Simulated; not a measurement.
# S24Ge12, r2SCAN: a self-consistent calculation at fixed positions

Program: an electronic-structure code (development build), plane waves with its own PAW datasets. The cell is a slab in vacuum. It was generated, and needn't be a real material.

## Input

Lengths are in Å, energies in eV and positions fractional. Keys for the starting density, mixing and convergence are left out.

```yaml
crystal:
  lattice:
    - [5.667181, 0.0, 0.0]
    - [-0.106386, -5.362458, 0.0]
    - [0.0, 0.0, 42.00605276]
  atoms:
    - { symbol: S, position: [0.425696, 0.437978, 0.20238943] }
    - { symbol: S, position: [0.892316, 0.917362, 0.30591891] }
    - { symbol: S, position: [0.358445, 0.412197, 0.40910452] }
    - { symbol: S, position: [0.822033, 0.907408, 0.51033473] }
    - { symbol: S, position: [0.297231, 0.39204, 0.61441849] }
    - { symbol: S, position: [0.764062, 0.865571, 0.72010439] }
    - { symbol: S, position: [0.418556, 0.94113, 0.25435133] }
    - { symbol: S, position: [0.878342, 0.419673, 0.35830508] }
    - { symbol: S, position: [0.36284, 0.906284, 0.45965504] }
    - { symbol: S, position: [0.816307, 0.413941, 0.56304082] }
    - { symbol: S, position: [0.292901, 0.895229, 0.66711432] }
    - { symbol: S, position: [0.755886, 0.379048, 0.77153425] }
    - { symbol: S, position: [0.951717, 0.933266, 0.20235179] }
    - { symbol: S, position: [0.418233, 0.421486, 0.30569736] }
    - { symbol: S, position: [0.890921, 0.911053, 0.40827993] }
    - { symbol: S, position: [0.332554, 0.394454, 0.51175039] }
    - { symbol: S, position: [0.808942, 0.867942, 0.61635765] }
    - { symbol: S, position: [0.28711, 0.370681, 0.71873749] }
    - { symbol: S, position: [0.935442, 0.414989, 0.25094092] }
    - { symbol: S, position: [0.385091, 0.902572, 0.35702115] }
    - { symbol: S, position: [0.855069, 0.385359, 0.45982526] }
    - { symbol: S, position: [0.321888, 0.864834, 0.56401253] }
    - { symbol: S, position: [0.772139, 0.368502, 0.66846839] }
    - { symbol: S, position: [0.262173, 0.843366, 0.76955831] }
    - { symbol: Ge, position: [0.178463, 0.189724, 0.22739225] }
    - { symbol: Ge, position: [0.654153, 0.669464, 0.32882861] }
    - { symbol: Ge, position: [0.123094, 0.148073, 0.4341407] }
    - { symbol: Ge, position: [0.57949, 0.640378, 0.53793791] }
    - { symbol: Ge, position: [0.046122, 0.126221, 0.64182494] }
    - { symbol: Ge, position: [0.51405, 0.606048, 0.74417399] }
    - { symbol: Ge, position: [0.653969, 0.161162, 0.28083995] }
    - { symbol: Ge, position: [0.119029, 0.667028, 0.3833712] }
    - { symbol: Ge, position: [0.58996, 0.1561, 0.48574933] }
    - { symbol: Ge, position: [0.061724, 0.628001, 0.59062347] }
    - { symbol: Ge, position: [0.522118, 0.122935, 0.69407682] }
    - { symbol: Ge, position: [0.986255, 0.608033, 0.79764821] }
kpoints:
  mp_grid: { grid: [3, 4, 1], shift: [0.5, 0.5, 0.0] }
magnetization:
  spin_polarized: false
scf:
  occupations: { method: fermi_dirac }
  lower_state_search: "off"
hamiltonian:
  pseudopotentials: { kind: paw }
  xc: r2scan
efield:
  axis: 3
  dipole_correction: true
basis:
  ecutwfc: 500
```

## Result

- Free energy: -73380.7289 eV per cell, -2038.3536 eV per atom (its zero depends on the PAW datasets)
- Energy extrapolated to zero smearing: -73380.5950 eV per cell
- Valence electrons: 312
- k-points at the start of the run: 6
- Spin: not polarised

Electrons near each atom are the smooth valence density's integral over a sphere (radii in Å: S 1.32, Ge 1.40). The spheres may overlap, only waves up to 11 Å⁻¹ are summed, and the values aren't ionic charges.

| Atom | Electrons |
|---|---|
| S 1 | 5.08 |
| S 2 | 5.51 |
| S 3 | 5.41 |
| S 4 | 5.40 |
| S 5 | 5.42 |
| S 6 | 5.38 |
| S 7 | 5.49 |
| S 8 | 5.44 |
| S 9 | 5.50 |
| S 10 | 5.57 |
| S 11 | 5.55 |
| S 12 | 5.56 |
| S 13 | 5.13 |
| S 14 | 5.49 |
| S 15 | 5.55 |
| S 16 | 5.38 |
| S 17 | 5.40 |
| S 18 | 5.56 |
| S 19 | 5.36 |
| S 20 | 5.34 |
| S 21 | 5.38 |
| S 22 | 5.42 |
| S 23 | 5.36 |
| S 24 | 5.38 |
| Ge 25 | 13.65 |
| Ge 26 | 13.56 |
| Ge 27 | 13.54 |
| Ge 28 | 13.50 |
| Ge 29 | 13.30 |
| Ge 30 | 13.61 |
| Ge 31 | 13.46 |
| Ge 32 | 13.53 |
| Ge 33 | 13.55 |
| Ge 34 | 13.61 |
| Ge 35 | 13.60 |
| Ge 36 | 12.94 |

Long-wave Fourier components of the smooth valence density, as the integral over the cell of the density times exp(-iG·r), in electrons:

| h k l | d, Å | Re | Im |
|---|---|---|---|
| 0 0 1 | 42.006 | -148 | 0.06 |
| 0 0 2 | 21.003 | -54.8 | 0.71 |
| 0 0 3 | 14.002 | 22.1 | -0.85 |
| 0 0 4 | 10.502 | 38.6 | 0.50 |
| 0 0 5 | 8.401 | 9.06 | -1.03 |
| 0 0 6 | 7.001 | -18.7 | 0.91 |
| 0 0 7 | 6.001 | -16.1 | -0.28 |
| 1 0 0 | 5.666 | -2.15 | -0.26 |
| 1 0 1 | 5.615 | 1.93 | -2.54 |
| 1 0 -1 | 5.615 | 4.73 | 0.90 |
| 1 0 2 | 5.471 | -0.07 | -0.59 |
| 1 0 -2 | 5.471 | 13.3 | -6.12 |
| 0 1 0 | 5.362 | -6.10 | -2.98 |
| 0 1 1 | 5.319 | -20.4 | -16.5 |

This state isn't known to be the ground state.
